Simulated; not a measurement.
# I2Nd2F2, PBE: a self-consistent calculation at fixed positions

Program: an electronic-structure code (development build), plane waves with its own PAW datasets. The cell is a known structure type with other elements put in, then strained and with its atoms displaced. It was generated, and needn't be a real material.

## Input

Lengths are in Å, energies in eV and positions fractional. Keys for the starting density, mixing and convergence are left out.

```yaml
crystal:
  lattice:
    - [2.370599, 4.134067, 0.000809]
    - [-2.400328, 4.151231, -0.017687]
    - [0.040545, -2.777905, 7.859201]
  atoms:
    - { symbol: I, position: [0.1033, 0.115762, 0.370224] }
    - { symbol: I, position: [0.8946, 0.845739, 0.648598] }
    - { symbol: Nd, position: [0.243397, 0.204341, 0.713215] }
    - { symbol: Nd, position: [0.723084, 0.815513, 0.259623] }
    - { symbol: F, position: [0.386582, 0.355342, 0.122212] }
    - { symbol: F, position: [0.599688, 0.674745, 0.905303] }
kpoints:
  mp_grid: { grid: [5, 5, 3], shift: [0.0, 0.0, 0.5] }
magnetization:
  spin_polarized: false
scf:
  occupations: { method: fermi_dirac }
  lower_state_search: "off"
hamiltonian:
  pseudopotentials: { kind: paw }
  xc: pbe
basis:
  ecutwfc: 420
```

## Result

- Free energy: -31304.8860 eV per cell, -5217.4810 eV per atom (its zero depends on the PAW datasets)
- Energy extrapolated to zero smearing: -31304.2768 eV per cell
- Valence electrons: 76
- k-points at the start of the run: 38
- Spin: not polarised

Electrons near each atom are the smooth valence density's integral over a sphere (radii in Å: I 1.40, Nd 1.40, F 0.96). The spheres may overlap, only waves up to 11 Å⁻¹ are summed, and the values aren't ionic charges.

| Atom | Electrons |
|---|---|
| I 1 | 15.46 |
| I 2 | 15.40 |
| Nd 3 | 11.80 |
| Nd 4 | 11.66 |
| F 5 | 6.63 |
| F 6 | 6.63 |

Long-wave Fourier components of the smooth valence density, as its integral over the cell times exp(-iG·r), in electrons:

| h k l | d, Å | Re | Im |
|---|---|---|---|
| 0 0 1 | 7.853 | -12.9 | -0.01 |
| 1 1 -1 | 4.083 | 6.51 | 3.19 |
| 0 1 0 | 4.078 | 16.0 | 2.23 |
| 1 0 0 | 4.063 | 8.93 | -0.43 |
| 0 0 2 | 3.927 | -18.1 | -2.78 |
| 0 1 -1 | 3.923 | -11.7 | 3.21 |
| 1 1 0 | 3.903 | -16.1 | -0.43 |
| 1 0 -1 | 3.885 | -20.4 | -0.73 |
| 1 1 -2 | 3.395 | -18.1 | -8.83 |
| 1 0 1 | 3.384 | -18.7 | 4.55 |
| 0 1 1 | 3.377 | -20.0 | 0.94 |
| 0 1 -2 | 3.127 | -9.99 | -3.53 |
| 1 1 1 | 3.105 | -4.79 | -1.30 |
| 1 0 -2 | 3.095 | -5.45 | -1.16 |

This state isn't known to be the ground state.
